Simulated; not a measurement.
# KF6RhRb2, PBE +U: a self-consistent calculation at fixed positions

Program: an electronic-structure code (development build), plane waves with its own PAW datasets. The cell is strained, with displaced atoms. It was generated, and needn't be a real material.

## Input

Lengths are in Å, energies in eV and positions fractional. Keys for the starting density, mixing and convergence are left out.

```yaml
crystal:
  lattice:
    - [0.10911, 4.354152, 4.364863]
    - [4.529123, 0.012326, 4.461647]
    - [4.494174, 4.415988, 0.047274]
  atoms:
    - { symbol: K, position: [0.503809, 0.494788, 0.500145] }
    - { symbol: F, position: [0.789748, 0.210378, 0.218066] }
    - { symbol: F, position: [0.199018, 0.784595, 0.236793] }
    - { symbol: F, position: [0.21634, 0.781985, 0.776938] }
    - { symbol: F, position: [0.76135, 0.229782, 0.775632] }
    - { symbol: F, position: [0.21069, 0.222159, 0.780496] }
    - { symbol: F, position: [0.778726, 0.77433, 0.22395] }
    - { symbol: Rh, position: [0.005859, 0.009766, 0.998403] }
    - { symbol: Rb, position: [0.254104, 0.23827, 0.251194] }
    - { symbol: Rb, position: [0.762364, 0.747667, 0.737865] }
kpoints:
  mp_grid: { grid: [4, 4, 4], shift: [0.5, 0.5, 0.0] }
magnetization:
  spin_polarized: true
scf:
  occupations: { method: fermi_dirac }
hamiltonian:
  pseudopotentials: { kind: paw }
  xc: pbe
  hubbard:
    projectors: all-electron-ortho-atomic
    sites: [{ species: Rh, l: d, u_eff: 1.51 }]
    double_counting: amf
total_charge: 1
basis:
  ecutwfc: 420
```

## Result

- Free energy: -19337.5900 eV per cell, -1933.7590 eV per atom (its zero depends on the PAW datasets)
- Energy extrapolated to zero smearing: -19337.5679 eV per cell
- Valence electrons: 85
- k-points at the start of the run: 32
- Spin: collinear
- Total spin moment of the cell: about 1.0 μB

Electrons near each atom are the smooth valence density's integral over a sphere (radii in Å: K 1.40, F 0.96, Rh 1.40, Rb 1.40). The spheres may overlap, only waves up to 11 Å⁻¹ are summed, and the values aren't ionic charges. The spin moments are the program's own, from other spheres that don't overlap.

| Atom | Electrons | Spin moment, μB |
|---|---|---|
| K 1 | 7.93 | 0.00 |
| F 2 | 6.71 | 0.05 |
| F 3 | 6.70 | 0.03 |
| F 4 | 6.66 | 0.04 |
| F 5 | 6.66 | 0.02 |
| F 6 | 6.73 | 0.08 |
| F 7 | 6.66 | 0.04 |
| Rh 8 | 16.80 | 0.51 |
| Rb 9 | 7.42 | 0.00 |
| Rb 10 | 7.43 | 0.00 |

Eigenvalues of the Hubbard occupation matrices (spin up; spin down):

- Rh 8 4d: 0.41 0.41 0.99 0.99 0.99; 0.36 0.40 0.41 0.98 0.98

Long-wave Fourier components of the smooth valence density, as its integral over the cell times exp(-iG·r), in electrons:

| h k l | d, Å | Re | Im |
|---|---|---|---|
| 1 1 1 | 5.153 | 13.4 | -0.94 |
| 0 1 0 | 5.135 | 14.4 | -1.00 |
| 0 0 1 | 5.082 | 12.5 | 0.08 |
| 1 0 0 | 4.987 | 15.3 | 0.06 |
| 0 1 1 | 4.455 | 21.3 | -2.97 |
| 1 1 0 | 4.388 | 21.1 | -0.57 |
| 1 0 1 | 4.378 | 20.8 | -1.12 |
| 1 2 1 | 3.178 | 15.4 | -1.70 |
| 1 1 2 | 3.150 | 14.8 | -0.46 |
| 0 1 -1 | 3.118 | 14.6 | -0.61 |
| 1 -1 0 | 3.096 | 15.3 | -1.95 |
| 2 1 1 | 3.081 | 14.9 | -3.96 |
| 1 0 -1 | 3.076 | 14.9 | 0.32 |
| 1 2 2 | 2.713 | 2.03 | -1.87 |

This state isn't known to be the ground state.
